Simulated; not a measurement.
# Ce4Cr4Au4, PBE: a self-consistent calculation at fixed positions

Program: an electronic-structure code (development build), plane waves with its own PAW datasets. The cell is a known structure type with other elements put in, at an estimated volume. It was generated, and needn't be a real material.

## Input

Lengths are in Å, energies in eV and positions fractional. Keys for the starting density, mixing and convergence are left out.

```yaml
crystal:
  lattice:
    - [0.0, 7.5697877, 0.0]
    - [4.37042068, 0.0, 0.0]
    - [0.0, 0.0, 7.13394763]
  atoms:
    - { symbol: Ce, position: [0.0, 0.0, 0.02326] }
    - { symbol: Ce, position: [0.5, 0.5, 0.02326] }
    - { symbol: Ce, position: [0.0, 0.0, 0.52326] }
    - { symbol: Ce, position: [0.5, 0.5, 0.52326] }
    - { symbol: Cr, position: [0.16665, 0.50005, 0.8014] }
    - { symbol: Cr, position: [0.66665, 5.0e-05, 0.8014] }
    - { symbol: Cr, position: [0.33335, 5.0e-05, 0.3014] }
    - { symbol: Cr, position: [0.83335, 0.50005, 0.3014] }
    - { symbol: Au, position: [0.16665, 0.50005, 0.22] }
    - { symbol: Au, position: [0.66665, 5.0e-05, 0.22] }
    - { symbol: Au, position: [0.33335, 5.0e-05, 0.72] }
    - { symbol: Au, position: [0.83335, 0.50005, 0.72] }
kpoints:
  mp_grid: { grid: [3, 4, 3], shift: [0.0, 0.5, 0.5] }
magnetization:
  spin_polarized: true
scf:
  occupations: { method: fermi_dirac }
hamiltonian:
  pseudopotentials: { kind: paw }
  xc: pbe
basis:
  ecutwfc: 420
```

## Result

- Free energy: -92409.3246 eV per cell, -7700.7770 eV per atom (its zero depends on the PAW datasets)
- Energy extrapolated to zero smearing: -92408.9742 eV per cell
- Valence electrons: 180
- k-points at the start of the run: 12
- Spin: collinear
- Total spin moment of the cell: about 13.4 μB

Electrons near each atom are the smooth valence density's integral over a sphere (radii in Å: Ce 1.40, Cr 1.40, Au 1.40). The spheres may overlap, only waves up to 11 Å⁻¹ are summed, and the values aren't ionic charges. The spin moments are the program's own, from other spheres that don't overlap.

| Atom | Electrons | Spin moment, μB |
|---|---|---|
| Ce 1 | 9.50 | -0.01 |
| Ce 2 | 9.50 | -0.01 |
| Ce 3 | 9.50 | -0.01 |
| Ce 4 | 9.50 | -0.01 |
| Cr 5 | 13.39 | 3.02 |
| Cr 6 | 13.39 | 3.02 |
| Cr 7 | 13.39 | 3.02 |
| Cr 8 | 13.39 | 3.02 |
| Au 9 | 18.16 | 0.11 |
| Au 10 | 18.16 | 0.11 |
| Au 11 | 18.16 | 0.11 |
| Au 12 | 18.16 | 0.11 |

Long-wave Fourier components of the smooth valence density, as its integral over the cell times exp(-iG·r), in electrons:

| h k l | d, Å | Re | Im |
|---|---|---|---|
| 1 1 0 | 3.785 | -23.7 | 0.02 |
| 1 -1 0 | 3.785 | -23.7 | -0.02 |
| 2 0 0 | 3.785 | -23.7 | 0.00 |
| 0 0 2 | 3.567 | -60.3 | -1.47 |
| 1 1 1 | 3.344 | 10.5 | 19.3 |
| 1 1 -1 | 3.344 | -10.5 | 19.3 |
| 1 -1 1 | 3.344 | 10.5 | 19.3 |
| 1 -1 -1 | 3.344 | -10.5 | 19.3 |
| 2 0 1 | 3.344 | -10.5 | -19.3 |
| 2 0 -1 | 3.344 | 10.5 | -19.3 |
| 1 1 2 | 2.596 | 45.2 | -6.69 |
| 1 1 -2 | 2.596 | 45.2 | 6.67 |
| 1 -1 2 | 2.596 | 45.2 | -6.67 |
| 1 -1 -2 | 2.596 | 45.2 | 6.69 |

This state isn't known to be the ground state. An open f shell has many self-consistent states, and a run often ends in a higher one.
